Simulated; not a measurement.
# Zn8F15, r2SCAN: a self-consistent calculation at fixed positions

Program: an electronic-structure code (development build), plane waves with its own PAW datasets. The cell is a crystal's, with a point defect. It was generated, and needn't be a real material.

## Input

Lengths are in Å, energies in eV and positions fractional. Keys for the starting density, mixing and convergence are left out.

```yaml
crystal:
  lattice:
    - [4.72097625, 4.72097625, 0.0]
    - [-4.72097625, 4.72097625, 0.0]
    - [0.0, 0.0, 6.23168866]
  atoms:
    - { symbol: Zn, position: [0.0, 0.0, 0.0], spin: 0.3333 }
    - { symbol: Zn, position: [0.0, 0.0, 0.5], spin: 0.3333 }
    - { symbol: Zn, position: [0.5, 0.5, 0.0] }
    - { symbol: Zn, position: [0.5, 0.5, 0.5] }
    - { symbol: Zn, position: [0.5, 0.0, 0.25] }
    - { symbol: Zn, position: [0.5, 0.0, 0.75] }
    - { symbol: Zn, position: [0.0, 0.5, 0.25] }
    - { symbol: Zn, position: [0.0, 0.5, 0.75], spin: 0.3333 }
    - { symbol: F, position: [0.304, 0.0, 0.0] }
    - { symbol: F, position: [0.304, 0.0, 0.5] }
    - { symbol: F, position: [0.804, 0.5, 0.0] }
    - { symbol: F, position: [0.804, 0.5, 0.5] }
    - { symbol: F, position: [0.696, 0.0, 0.0] }
    - { symbol: F, position: [0.696, 0.0, 0.5] }
    - { symbol: F, position: [0.196, 0.5, 0.0] }
    - { symbol: F, position: [0.196, 0.5, 0.5] }
    - { symbol: F, position: [0.5, 0.696, 0.25] }
    - { symbol: F, position: [0.5, 0.696, 0.75] }
    - { symbol: F, position: [0.0, 0.196, 0.25] }
    - { symbol: F, position: [0.0, 0.196, 0.75] }
    - { symbol: F, position: [0.5, 0.304, 0.25] }
    - { symbol: F, position: [0.5, 0.304, 0.75] }
    - { symbol: F, position: [0.0, 0.804, 0.25] }
kpoints:
  mp_grid: { grid: [3, 3, 3], shift: [0.0, 0.0, 0.0] }
magnetization:
  spin_polarized: true
scf:
  occupations: { method: fermi_dirac }
hamiltonian:
  pseudopotentials: { kind: paw }
  xc: r2scan
basis:
  ecutwfc: 500
```

## Result

- Free energy: -38764.5580 eV per cell, -1685.4156 eV per atom (its zero depends on the PAW datasets)
- Energy extrapolated to zero smearing: -38764.5384 eV per cell
- Valence electrons: 201
- k-points at the start of the run: 8
- Spin: collinear

Electrons near each atom are the smooth valence density's integral over a sphere (radii in Å: Zn 1.40, F 0.96). The spheres may overlap, only waves up to 11 Å⁻¹ are summed, and the values aren't ionic charges. The spin moments are the program's own, from other spheres that don't overlap.

| Atom | Electrons | Spin moment, μB |
|---|---|---|
| Zn 1 | 11.43 | 0.03 |
| Zn 2 | 11.43 | 0.03 |
| Zn 3 | 11.57 | 0.00 |
| Zn 4 | 11.57 | 0.00 |
| Zn 5 | 11.57 | 0.00 |
| Zn 6 | 11.58 | 0.00 |
| Zn 7 | 11.57 | 0.00 |
| Zn 8 | 11.42 | 0.03 |
| F 9 | 6.77 | 0.01 |
| F 10 | 6.77 | 0.01 |
| F 11 | 6.77 | 0.01 |
| F 12 | 6.77 | 0.01 |
| F 13 | 6.77 | 0.01 |
| F 14 | 6.77 | 0.01 |
| F 15 | 6.77 | 0.01 |
| F 16 | 6.77 | 0.01 |
| F 17 | 6.77 | 0.00 |
| F 18 | 6.77 | 0.00 |
| F 19 | 6.77 | 0.00 |
| F 20 | 6.76 | 0.03 |
| F 21 | 6.77 | 0.00 |
| F 22 | 6.77 | 0.00 |
| F 23 | 6.77 | 0.02 |

Long-wave Fourier components of the smooth valence density, as its integral over the cell times exp(-iG·r), in electrons:

| h k l | d, Å | Re | Im |
|---|---|---|---|
| 0 1 0 | 6.676 | -2.21 | -6.29 |
| 1 0 0 | 6.676 | -6.69 | 0.00 |
| 0 0 1 | 6.232 | 0.00 | -6.63 |
| 1 1 0 | 4.721 | -2.10 | -5.97 |
| 1 -1 0 | 4.721 | -2.10 | 5.97 |
| 0 1 1 | 4.556 | 5.95 | -2.08 |
| 0 1 -1 | 4.556 | -5.95 | 2.08 |
| 1 0 1 | 4.556 | 0.00 | -6.30 |
| 1 0 -1 | 4.556 | 0.00 | 6.30 |
| 1 1 1 | 3.763 | 5.64 | -1.97 |
| 1 1 -1 | 3.763 | -5.64 | 1.97 |
| 1 -1 1 | 3.763 | -5.64 | -1.97 |
| 1 -1 -1 | 3.763 | 5.64 | 1.97 |
| 0 2 0 | 3.338 | 84.9 | -3.59 |

This state isn't known to be the ground state.
